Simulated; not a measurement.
# O4Zr2, r2SCAN: a self-consistent calculation at fixed positions

Program: an electronic-structure code (development build), plane waves with its own PAW datasets. The cell is strained, with displaced atoms. It was generated, and needn't be a real material.

## Input

Lengths are in Å, energies in eV and positions fractional. Keys for the starting density, mixing and convergence are left out.

```yaml
crystal:
  lattice:
    - [3.56336023, 0.00504784, -0.00509558]
    - [0.00504784, 3.56608115, -0.01012227]
    - [-0.00735164, -0.0146039, 5.15326015]
  atoms:
    - { symbol: O, position: [0.01372277, 0.51554292, 0.0502448] }
    - { symbol: O, position: [0.99889553, 0.48673427, 0.54869659] }
    - { symbol: O, position: [0.50209366, 0.99572523, 0.45772305] }
    - { symbol: O, position: [0.50783776, 0.99919152, 0.95857141] }
    - { symbol: Zr, position: [0.99643543, 0.99899856, 0.99822038] }
    - { symbol: Zr, position: [0.49431024, 0.51075802, 0.50594032] }
kpoints:
  mp_grid: { grid: [5, 5, 4], shift: [0.5, 0.0, 0.5] }
magnetization:
  spin_polarized: false
scf:
  occupations: { method: fermi_dirac, width: 0.0261 }
  lower_state_search: "off"
hamiltonian:
  pseudopotentials: { kind: paw }
  xc: r2scan
basis:
  ecutwfc: 500
```

## Result

- Free energy: -10665.2226 eV per cell, -1777.5371 eV per atom (its zero depends on the PAW datasets)
- Energy extrapolated to zero smearing: -10665.2226 eV per cell
- Valence electrons: 48
- k-points at the start of the run: 50
- Spin: not polarised

Electrons near each atom are the smooth valence density's integral over a sphere (radii in Å: O 0.95, Zr 1.40). The spheres may overlap, only waves up to 11 Å⁻¹ are summed, and the values aren't ionic charges.

| Atom | Electrons |
|---|---|
| O 1 | 6.08 |
| O 2 | 6.08 |
| O 3 | 6.08 |
| O 4 | 6.10 |
| Zr 5 | 12.14 |
| Zr 6 | 12.12 |

Long-wave Fourier components of the smooth valence density, as its integral over the cell times exp(-iG·r), in electrons:

| h k l | d, Å | Re | Im |
|---|---|---|---|
| 0 0 1 | 5.153 | 0.00 | 0.36 |
| 0 1 0 | 3.566 | 0.06 | 0.76 |
| 1 0 0 | 3.563 | -0.01 | -0.18 |
| 0 1 -1 | 2.940 | 11.3 | 0.46 |
| 1 0 -1 | 2.935 | 11.7 | 0.26 |
| 1 0 1 | 2.927 | 11.3 | -0.06 |
| 0 1 1 | 2.925 | 11.8 | 0.19 |
| 0 0 2 | 2.577 | 24.2 | -0.93 |
| 1 1 0 | 2.524 | -6.68 | 0.49 |
| 1 -1 0 | 2.517 | -6.76 | 1.22 |
| 1 1 -1 | 2.272 | -0.19 | 1.17 |
| 1 -1 1 | 2.264 | -0.11 | -0.36 |
| 1 1 1 | 2.261 | 0.31 | 1.63 |
| 1 -1 -1 | 2.260 | 0.15 | -0.85 |

This state isn't known to be the ground state.
